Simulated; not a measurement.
# Te5Ta3, a composed functional: a self-consistent calculation at fixed positions

Program: an electronic-structure code (development build), plane waves with its own PAW datasets. The cell is a crystal's, with a point defect. It was generated, and needn't be a real material.

## Input

Lengths are in Å, energies in eV and positions fractional. Keys for the starting density, mixing and convergence are left out.

```yaml
crystal:
  lattice:
    - [-0.152405, 3.591434, 0.017672]
    - [3.129482, -1.893233, 6.818338]
    - [6.346732, -0.305516, -6.798131]
  atoms:
    - { symbol: Te, position: [0.042297, 0.980548, 0.703848] }
    - { symbol: Te, position: [0.952488, 0.015894, 0.303946] }
    - { symbol: Ta, position: [0.61919, 0.287269, 0.311378] }
    - { symbol: Ta, position: [0.346666, 0.725092, 0.714506] }
    - { symbol: Te, position: [0.705205, 0.410169, 0.641259] }
    - { symbol: Ta, position: [0.99427, 0.033735, 0.028145] }
    - { symbol: Te, position: [0.68901, 0.298285, 0.017561] }
    - { symbol: Te, position: [0.350023, 0.716836, 0.992491] }
kpoints:
  mp_grid: { grid: [5, 3, 2], shift: [0.0, 0.0, 0.0] }
magnetization:
  spin_polarized: false
scf:
  occupations: { method: fermi_dirac }
  lower_state_search: "off"
hamiltonian:
  pseudopotentials: { kind: paw }
  xc: { exchange: pbe, correlation: lyp }
basis:
  ecutwfc: 420
```

## Result

- Free energy: -64638.2056 eV per cell, -8079.7757 eV per atom (its zero depends on the PAW datasets)
- Energy extrapolated to zero smearing: -64638.1102 eV per cell
- Valence electrons: 119
- k-points at the start of the run: 16
- Spin: not polarised

Electrons near each atom are the smooth valence density's integral over a sphere (radii in Å: Te 1.40, Ta 1.40). The spheres may overlap, only waves up to 11 Å⁻¹ are summed, and the values aren't ionic charges.

| Atom | Electrons |
|---|---|
| Te 1 | 14.34 |
| Te 2 | 14.37 |
| Ta 3 | 11.15 |
| Ta 4 | 11.30 |
| Te 5 | 14.24 |
| Ta 6 | 11.36 |
| Te 7 | 14.34 |
| Te 8 | 14.29 |

Long-wave Fourier components of the smooth valence density, as its integral over the cell times exp(-iG·r), in electrons:

| h k l | d, Å | Re | Im |
|---|---|---|---|
| 0 0 1 | 8.548 | 15.6 | 9.25 |
| 0 1 0 | 6.883 | 15.7 | -9.21 |
| 0 1 -1 | 6.817 | 24.3 | 14.5 |
| 0 1 1 | 4.561 | -14.4 | -4.83 |
| 0 1 -2 | 4.504 | -13.3 | -9.91 |
| 0 0 2 | 4.274 | -4.39 | -13.1 |
| 0 2 -1 | 3.738 | -10.7 | -11.0 |
| 1 -1 0 | 3.514 | -0.54 | -8.42 |
| 0 2 0 | 3.441 | -0.48 | 9.59 |
| 1 0 0 | 3.420 | 4.89 | 10.8 |
| 0 2 -2 | 3.409 | -26.7 | 2.73 |
| 1 0 -1 | 3.386 | -13.9 | -3.36 |
| 1 -1 1 | 3.273 | -5.66 | 5.55 |
| 1 -1 -1 | 3.228 | -12.5 | 14.5 |

This state isn't known to be the ground state.
